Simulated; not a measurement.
# Gd2Cs6, PBE +U: a self-consistent calculation at fixed positions

Program: an electronic-structure code (development build), plane waves with its own PAW datasets. The cell is a known structure type with other elements put in, at an estimated volume. It was generated, and needn't be a real material.

## Input

Lengths are in Å, energies in eV and positions fractional. Keys for the starting density, mixing and convergence are left out.

```yaml
crystal:
  lattice:
    - [5.39972922, 5.39972922, 0.0]
    - [0.0, 5.39972922, 5.39972922]
    - [5.39972922, 0.0, 5.39972922]
  atoms:
    - { symbol: Gd, position: [0.0, 0.0, 0.0] }
    - { symbol: Gd, position: [0.5, 0.5, 0.5] }
    - { symbol: Cs, position: [0.0, 0.5, 0.0] }
    - { symbol: Cs, position: [0.5, 0.0, 0.5] }
    - { symbol: Cs, position: [0.0, 0.0, 0.5] }
    - { symbol: Cs, position: [0.5, 0.5, 0.0] }
    - { symbol: Cs, position: [0.0, 0.5, 0.5] }
    - { symbol: Cs, position: [0.5, 0.0, 0.0] }
kpoints:
  mp_grid: { grid: [3, 3, 3], shift: [0.0, 0.0, 0.0] }
magnetization:
  spin_polarized: true
scf:
  occupations: { method: gaussian, width: 0.0552 }
hamiltonian:
  pseudopotentials: { kind: paw }
  xc: pbe
  hubbard:
    projectors: all-electron-ortho-atomic
    sites: [{ species: Gd, l: f, u_eff: 3.46 }]
basis:
  ecutwfc: 420
```

## Result

- Free energy: -52680.5069 eV per cell, -6585.0634 eV per atom (its zero depends on the PAW datasets)
- Energy extrapolated to zero smearing: -52680.4919 eV per cell
- Valence electrons: 90
- k-points at the start of the run: 14 (the crystal's symmetry wasn't imposed)
- Spin: collinear
- Total spin moment of the cell: about 0.2 μB

Electrons near each atom are the smooth valence density's integral over a sphere (radii in Å: Gd 1.40, Cs 1.40). The spheres may overlap, only waves up to 11 Å⁻¹ are summed, and the values aren't ionic charges. The spin moments are the program's own, from other spheres that don't overlap.

| Atom | Electrons | Spin moment, μB |
|---|---|---|
| Gd 1 | 15.76 | -8.15 |
| Gd 2 | 15.76 | 8.15 |
| Cs 3 | 6.74 | 0.02 |
| Cs 4 | 6.74 | 0.02 |
| Cs 5 | 6.74 | 0.02 |
| Cs 6 | 6.74 | 0.02 |
| Cs 7 | 6.74 | 0.02 |
| Cs 8 | 6.74 | 0.02 |

Long-wave Fourier components of the smooth valence density, as its integral over the cell times exp(-iG·r), in electrons:

| h k l | d, Å | Re | Im |
|---|---|---|---|
| 0 1 1 | 5.400 | 17.4 | 0.00 |
| 1 0 1 | 5.400 | 17.4 | 0.00 |
| 1 1 0 | 5.400 | 17.4 | 0.00 |
| 0 1 -1 | 3.818 | 15.9 | 0.00 |
| 1 0 -1 | 3.818 | 15.9 | 0.00 |
| 1 1 2 | 3.818 | 15.9 | 0.00 |
| 1 2 1 | 3.818 | 15.9 | 0.00 |
| 1 -1 0 | 3.818 | 15.9 | 0.00 |
| 2 1 1 | 3.818 | 15.9 | 0.00 |
| 0 0 2 | 3.118 | 40.2 | 0.00 |
| 0 2 0 | 3.118 | 40.2 | 0.00 |
| 2 0 0 | 3.118 | 40.2 | 0.00 |
| 2 2 2 | 3.118 | 40.2 | 0.00 |
| 0 2 2 | 2.700 | 32.8 | 0.00 |

This state isn't known to be the ground state.
